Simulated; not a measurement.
# Si2Au2Yb, BLYP: a self-consistent calculation at fixed positions

Program: an electronic-structure code (development build), plane waves with its own PAW datasets. The cell is a known structure type with other elements put in, at an estimated volume. It was generated, and needn't be a real material.

## Input

Lengths are in Å, energies in eV and positions fractional. Keys for the starting density, mixing and convergence are left out.

```yaml
crystal:
  lattice:
    - [0.0, 4.18267602, 0.0]
    - [4.18267602, 0.0, 0.0]
    - [2.09133801, 2.09133801, -5.03820209]
  atoms:
    - { symbol: Si, position: [0.375, 0.375, 0.25] }
    - { symbol: Si, position: [0.625, 0.625, 0.75] }
    - { symbol: Au, position: [0.75, 0.25, 0.5] }
    - { symbol: Au, position: [0.25, 0.75, 0.5] }
    - { symbol: Yb, position: [0.0, 0.0, 0.0] }
kpoints:
  mp_grid: { grid: [5, 5, 4], shift: [0.5, 0.5, 0.5] }
magnetization:
  spin_polarized: false
scf:
  occupations: { method: fermi_dirac, width: 0.0462 }
  lower_state_search: "off"
hamiltonian:
  pseudopotentials: { kind: paw }
  xc: blyp
basis:
  ecutwfc: 420
```

## Result

- Free energy: -41450.1978 eV per cell, -8290.0396 eV per atom (its zero depends on the PAW datasets)
- Energy extrapolated to zero smearing: -41450.1907 eV per cell
- Valence electrons: 70
- k-points at the start of the run: 30
- Spin: not polarised

Electrons near each atom are the smooth valence density's integral over a sphere (radii in Å: Si 1.40, Au 1.40, Yb 1.40). The spheres may overlap, only waves up to 11 Å⁻¹ are summed, and the values aren't ionic charges.

| Atom | Electrons |
|---|---|
| Si 1 | 3.79 |
| Si 2 | 3.79 |
| Au 3 | 18.26 |
| Au 4 | 18.26 |
| Yb 5 | 22.07 |

Long-wave Fourier components of the smooth valence density, as its integral over the cell times exp(-iG·r), in electrons:

| h k l | d, Å | Re | Im |
|---|---|---|---|
| 0 0 1 | 5.038 | -11.1 | 0.00 |
| 0 1 0 | 3.863 | 16.0 | 0.00 |
| 0 1 1 | 3.863 | 16.0 | 0.00 |
| 1 0 0 | 3.863 | 16.0 | 0.00 |
| 1 0 1 | 3.863 | 16.0 | 0.00 |
| 1 1 1 | 2.958 | -4.76 | 0.00 |
| 1 -1 0 | 2.958 | -4.76 | 0.00 |
| 0 1 2 | 2.619 | 16.0 | 0.00 |
| 0 1 -1 | 2.619 | 16.0 | 0.00 |
| 1 0 2 | 2.619 | 16.0 | 0.00 |
| 1 0 -1 | 2.619 | 16.0 | 0.00 |
| 1 1 0 | 2.551 | 34.7 | 0.00 |
| 1 1 2 | 2.551 | 34.7 | 0.00 |
| 1 -1 1 | 2.551 | 34.7 | 0.00 |

This state isn't known to be the ground state.
